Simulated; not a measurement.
# Sb2O12Eu2Ba3Rh, a composed functional: a self-consistent calculation at fixed positions

Program: an electronic-structure code (development build), plane waves with its own PAW datasets. The cell is a crystal's, with a point defect. It was generated, and needn't be a real material.

## Input

Lengths are in Å, energies in eV and positions fractional. Keys for the starting density, mixing and convergence are left out.

```yaml
crystal:
  lattice:
    - [-4.275459, 8.081468, 3.982685]
    - [4.191381, -0.095537, 4.089682]
    - [4.085688, 3.940771, 0.010156]
  atoms:
    - { symbol: Sb, position: [0.000599, 0.992477, 0.977006] }
    - { symbol: Sb, position: [0.5012, 0.498447, 0.999562] }
    - { symbol: O, position: [0.392486, 0.632195, 0.221573] }
    - { symbol: O, position: [0.888113, 0.116674, 0.245624] }
    - { symbol: O, position: [0.108831, 0.869649, 0.260695] }
    - { symbol: O, position: [0.619957, 0.395149, 0.229745] }
    - { symbol: O, position: [0.11001, 0.878794, 0.78637] }
    - { symbol: O, position: [0.611871, 0.362677, 0.780089] }
    - { symbol: O, position: [0.372991, 0.607391, 0.782026] }
    - { symbol: O, position: [0.883814, 0.128921, 0.760927] }
    - { symbol: O, position: [0.119646, 0.332858, 0.754357] }
    - { symbol: O, position: [0.630949, 0.850639, 0.751368] }
    - { symbol: O, position: [0.386207, 0.161918, 0.23673] }
    - { symbol: O, position: [0.887723, 0.670632, 0.208982] }
    - { symbol: Eu, position: [0.248501, 0.754313, 0.499542] }
    - { symbol: Eu, position: [0.735214, 0.241983, 0.528279] }
    - { symbol: Ba, position: [0.123496, 0.38345, 0.212385] }
    - { symbol: Ba, position: [0.629897, 0.870378, 0.25765] }
    - { symbol: Ba, position: [0.38861, 0.125132, 0.75526] }
    - { symbol: Rh, position: [0.875102, 0.606089, 0.781627] }
kpoints:
  mp_grid: { grid: [2, 4, 4], shift: [0.0, 0.0, 0.5] }
magnetization:
  spin_polarized: false
scf:
  occupations: { method: fermi_dirac }
  lower_state_search: "off"
hamiltonian:
  pseudopotentials: { kind: paw }
  xc: { exchange: { pbe: 0.15, rpbe: 0.85 }, correlation: lda }
basis:
  ecutwfc: 420
```

## Result

- Free energy: -62234.6087 eV per cell, -3111.7304 eV per atom (its zero depends on the PAW datasets)
- Energy extrapolated to zero smearing: -62234.1996 eV per cell
- Valence electrons: 183
- k-points at the start of the run: 16
- Spin: not polarised

Electrons near each atom are the smooth valence density's integral over a sphere (radii in Å: Sb 1.40, O 0.95, Eu 1.40, Ba 1.40, Rh 1.40). The spheres may overlap, only waves up to 11 Å⁻¹ are summed, and the values aren't ionic charges.

| Atom | Electrons |
|---|---|
| Sb 1 | 15.30 |
| Sb 2 | 14.70 |
| O 3 | 5.84 |
| O 4 | 5.68 |
| O 5 | 5.79 |
| O 6 | 5.88 |
| O 7 | 5.97 |
| O 8 | 5.88 |
| O 9 | 5.88 |
| O 10 | 5.88 |
| O 11 | 5.86 |
| O 12 | 5.86 |
| O 13 | 5.91 |
| O 14 | 5.88 |
| Eu 15 | 15.16 |
| Eu 16 | 15.30 |
| Ba 17 | 7.46 |
| Ba 18 | 7.45 |
| Ba 19 | 7.47 |
| Rh 20 | 15.64 |

Long-wave Fourier components of the smooth valence density, as its integral over the cell times exp(-iG·r), in electrons:

| h k l | d, Å | Re | Im |
|---|---|---|---|
| 1 0 0 | 9.442 | 4.57 | 6.43 |
| 0 1 1 | 4.952 | -5.59 | -2.34 |
| 0 1 0 | 4.949 | -5.47 | 4.90 |
| 1 0 1 | 4.821 | -4.51 | 7.68 |
| 1 -1 0 | 4.804 | 2.77 | -9.39 |
| 2 0 0 | 4.721 | 5.54 | 4.69 |
| 1 1 1 | 4.656 | 0.83 | -5.01 |
| 0 0 1 | 4.643 | 8.35 | 11.4 |
| 1 -1 -1 | 4.157 | 37.4 | 0.07 |
| 1 1 0 | 4.057 | 37.8 | 3.14 |
| 2 0 1 | 4.013 | 37.9 | 3.42 |
| 2 -1 0 | 3.827 | 6.03 | -5.42 |
| 1 0 -1 | 3.722 | 9.71 | -5.60 |
| 2 1 1 | 3.678 | 6.92 | -3.91 |

This state isn't known to be the ground state.
